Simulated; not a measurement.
# Ba2CaOsO6, a composed functional: a self-consistent calculation at fixed positions

Program: an electronic-structure code (development build), plane waves with its own PAW datasets. The cell is strained, with displaced atoms. It was generated, and needn't be a real material.

## Input

Lengths are in Å, energies in eV and positions fractional. Keys for the starting density, mixing and convergence are left out.

```yaml
crystal:
  lattice:
    - [-0.009901, 4.345512, 4.179822]
    - [4.200279, -0.024743, 4.194665]
    - [4.069576, 4.229651, 0.10596]
  atoms:
    - { symbol: Ba, position: [0.244773, 0.247421, 0.257956] }
    - { symbol: Ba, position: [0.73711, 0.76823, 0.74936] }
    - { symbol: Ca, position: [0.505619, 0.489132, 0.514208] }
    - { symbol: Os, position: [0.01233, 0.001624, 0.997489] }
    - { symbol: O, position: [0.771167, 0.239475, 0.221863] }
    - { symbol: O, position: [0.214302, 0.757578, 0.244654] }
    - { symbol: O, position: [0.227241, 0.767688, 0.758477] }
    - { symbol: O, position: [0.779363, 0.208149, 0.767914] }
    - { symbol: O, position: [0.218166, 0.217391, 0.780036] }
    - { symbol: O, position: [0.757406, 0.766708, 0.249564] }
kpoints:
  mp_grid: { grid: [4, 4, 4], shift: [0.0, 0.5, 0.0] }
magnetization:
  spin_polarized: false
scf:
  occupations: { method: fermi_dirac }
  lower_state_search: "off"
hamiltonian:
  pseudopotentials: { kind: paw }
  xc: { exchange: b88, correlation: vwn5 }
basis:
  ecutwfc: 420
```

## Result

- Free energy: -28898.9423 eV per cell, -2889.8942 eV per atom (its zero depends on the PAW datasets)
- Energy extrapolated to zero smearing: -28898.8267 eV per cell
- Valence electrons: 82
- k-points at the start of the run: 32
- Spin: not polarised

Electrons near each atom are the smooth valence density's integral over a sphere (radii in Å: Ba 1.40, Ca 1.40, Os 1.40, O 0.95). The spheres may overlap, only waves up to 11 Å⁻¹ are summed, and the values aren't ionic charges.

| Atom | Electrons |
|---|---|
| Ba 1 | 7.38 |
| Ba 2 | 7.38 |
| Ca 3 | 8.85 |
| Os 4 | 15.92 |
| O 5 | 5.75 |
| O 6 | 5.72 |
| O 7 | 5.74 |
| O 8 | 5.72 |
| O 9 | 5.87 |
| O 10 | 5.71 |

Long-wave Fourier components of the smooth valence density, as its integral over the cell times exp(-iG·r), in electrons:

| h k l | d, Å | Re | Im |
|---|---|---|---|
| 0 1 0 | 4.903 | 9.87 | -0.34 |
| 1 0 0 | 4.875 | 9.40 | -0.42 |
| 1 1 1 | 4.866 | 8.48 | -0.09 |
| 0 0 1 | 4.702 | 7.30 | 0.75 |
| 1 0 1 | 4.297 | 18.5 | -1.25 |
| 0 1 1 | 4.137 | 18.2 | 0.56 |
| 1 1 0 | 4.132 | 18.5 | -0.95 |
| 1 -1 0 | 3.032 | 13.2 | 0.31 |
| 2 1 1 | 3.012 | 13.2 | -3.01 |
| 1 2 1 | 2.968 | 12.5 | -0.22 |
| 0 1 -1 | 2.946 | 12.5 | -2.82 |
| 1 1 2 | 2.931 | 12.0 | -3.46 |
| 1 0 -1 | 2.881 | 11.9 | -0.44 |
| 2 0 1 | 2.606 | 1.64 | -0.09 |

This state isn't known to be the ground state.
